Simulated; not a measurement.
# F6NbK2, PBE: a self-consistent calculation at fixed positions

Program: an electronic-structure code (development build), plane waves with its own PAW datasets. The cell is a known structure type with other elements put in, then strained and with its atoms displaced. It was generated, and needn't be a real material.

## Input

Lengths are in Å, energies in eV and positions fractional. Keys for the starting density, mixing and convergence are left out.

```yaml
crystal:
  lattice:
    - [5.685975, 0.015259, 0.019198]
    - [-2.829773, 4.864246, 0.000201]
    - [0.015641, 0.009219, 4.612284]
  atoms:
    - { symbol: F, position: [0.124574, 0.815173, 0.233027] }
    - { symbol: F, position: [0.167265, 0.353962, 0.268894] }
    - { symbol: F, position: [0.689927, 0.8269, 0.25294] }
    - { symbol: F, position: [0.867512, 0.163355, 0.719376] }
    - { symbol: F, position: [0.305125, 0.161184, 0.744691] }
    - { symbol: F, position: [0.841889, 0.666879, 0.751578] }
    - { symbol: Nb, position: [0.011452, 0.991595, 0.024788] }
    - { symbol: K, position: [0.32943, 0.654013, 0.708145] }
    - { symbol: K, position: [0.652295, 0.328711, 0.284568] }
kpoints:
  mp_grid: { grid: [4, 4, 4], shift: [0.5, 0.0, 0.0] }
magnetization:
  spin_polarized: false
scf:
  occupations: { method: cold, width: 0.0391 }
  lower_state_search: "off"
hamiltonian:
  pseudopotentials: { kind: paw }
  xc: pbe
basis:
  ecutwfc: 420
```

## Result

- Free energy: -12486.2402 eV per cell, -1387.3600 eV per atom (its zero depends on the PAW datasets)
- Energy extrapolated to zero smearing: -12486.2390 eV per cell
- Valence electrons: 73
- k-points at the start of the run: 32
- Spin: not polarised

Electrons near each atom are the smooth valence density's integral over a sphere (radii in Å: F 0.96, Nb 1.40, K 1.40). The spheres may overlap, only waves up to 11 Å⁻¹ are summed, and the values aren't ionic charges.

| Atom | Electrons |
|---|---|
| F 1 | 6.87 |
| F 2 | 6.71 |
| F 3 | 6.77 |
| F 4 | 6.71 |
| F 5 | 6.76 |
| F 6 | 6.73 |
| Nb 7 | 12.50 |
| K 8 | 7.86 |
| K 9 | 7.85 |

Long-wave Fourier components of the smooth valence density, as its integral over the cell times exp(-iG·r), in electrons:

| h k l | d, Å | Re | Im |
|---|---|---|---|
| 1 0 0 | 4.922 | 13.4 | -1.07 |
| 1 -1 0 | 4.899 | 12.8 | -0.89 |
| 0 1 0 | 4.872 | 7.48 | 1.10 |
| 0 0 1 | 4.612 | 4.38 | -1.39 |
| 1 0 1 | 3.379 | 9.95 | -1.10 |
| 1 -1 1 | 3.365 | 7.10 | -3.96 |
| 0 1 1 | 3.356 | 9.98 | 2.51 |
| 1 0 -1 | 3.353 | 6.45 | -0.46 |
| 1 -1 -1 | 3.352 | 9.21 | -2.89 |
| 0 1 -1 | 3.343 | 7.21 | 2.37 |
| 2 -1 0 | 2.843 | 6.50 | -0.34 |
| 1 1 0 | 2.827 | 4.80 | 2.34 |
| 1 -2 0 | 2.814 | 5.25 | -2.17 |
| 2 0 0 | 2.461 | -10.5 | -1.14 |

This state isn't known to be the ground state.
